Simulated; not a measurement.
# Ti2Se2, r2SCAN +U: a self-consistent calculation at fixed positions

Program: an electronic-structure code (development build), plane waves with its own PAW datasets. The cell is a known structure type with other elements put in, at an estimated volume. It was generated, and needn't be a real material.

## Input

Lengths are in Å, energies in eV and positions fractional. Keys for the starting density, mixing and convergence are left out.

```yaml
crystal:
  lattice:
    - [3.75141958, 0.0, 0.0]
    - [-1.87570929, 3.24882589, 0.0]
    - [0.0, 0.0, 5.48803739]
  atoms:
    - { symbol: Ti, position: [0.0, 0.0, 0.0] }
    - { symbol: Ti, position: [0.0, 0.0, 0.5] }
    - { symbol: Se, position: [0.33333, 0.66667, 0.25] }
    - { symbol: Se, position: [0.66666, 0.33333, 0.75] }
kpoints:
  mp_grid: { grid: [6, 6, 4], shift: [0.0, 0.0, 0.0] }
magnetization:
  spin_polarized: false
scf:
  occupations: { method: fermi_dirac }
  lower_state_search: "off"
hamiltonian:
  pseudopotentials: { kind: paw }
  xc: r2scan
  hubbard:
    projectors: all-electron-ortho-atomic
    sites: [{ species: Ti, l: d, u: 7.04, j: 0.75 }]
basis:
  ecutwfc: 500
```

## Result

- Free energy: -15957.6091 eV per cell, -3989.4023 eV per atom (its zero depends on the PAW datasets)
- Energy extrapolated to zero smearing: -15957.5788 eV per cell
- Valence electrons: 56
- k-points at the start of the run: 21
- Spin: not polarised

Electrons near each atom are the smooth valence density's integral over a sphere (radii in Å: Ti 1.40, Se 1.40). The spheres may overlap, only waves up to 11 Å⁻¹ are summed, and the values aren't ionic charges.

| Atom | Electrons |
|---|---|
| Ti 1 | 11.14 |
| Ti 2 | 11.14 |
| Se 3 | 15.57 |
| Se 4 | 15.57 |

Eigenvalues of the Hubbard occupation matrices (for one spin):

- Ti 1 3d: 0.06 0.06 0.19 0.19 0.88
- Ti 2 3d: 0.06 0.06 0.19 0.19 0.88

Long-wave Fourier components of the smooth valence density, as its integral over the cell times exp(-iG·r), in electrons:

| h k l | d, Å | Re | Im |
|---|---|---|---|
| 1 0 0 | 3.249 | 4.14 | 0.00 |
| 0 1 0 | 3.249 | 4.14 | 0.00 |
| 1 -1 0 | 3.249 | 4.14 | 0.00 |
| 0 1 1 | 2.796 | 18.2 | 0.00 |
| 0 1 -1 | 2.796 | -18.2 | 0.00 |
| 1 0 1 | 2.796 | -18.2 | 0.00 |
| 1 0 -1 | 2.796 | 18.2 | 0.00 |
| 1 -1 1 | 2.796 | 18.2 | 0.00 |
| 1 -1 -1 | 2.796 | -18.2 | 0.00 |
| 0 0 2 | 2.744 | -7.33 | 0.00 |
| 0 1 2 | 2.096 | 18.2 | 0.00 |
| 0 1 -2 | 2.096 | 18.2 | 0.00 |
| 1 0 2 | 2.096 | 18.2 | 0.00 |
| 1 0 -2 | 2.096 | 18.2 | 0.00 |

A later search on this cell and these settings reached a state 179 meV per atom lower, so the state above isn't the ground state.
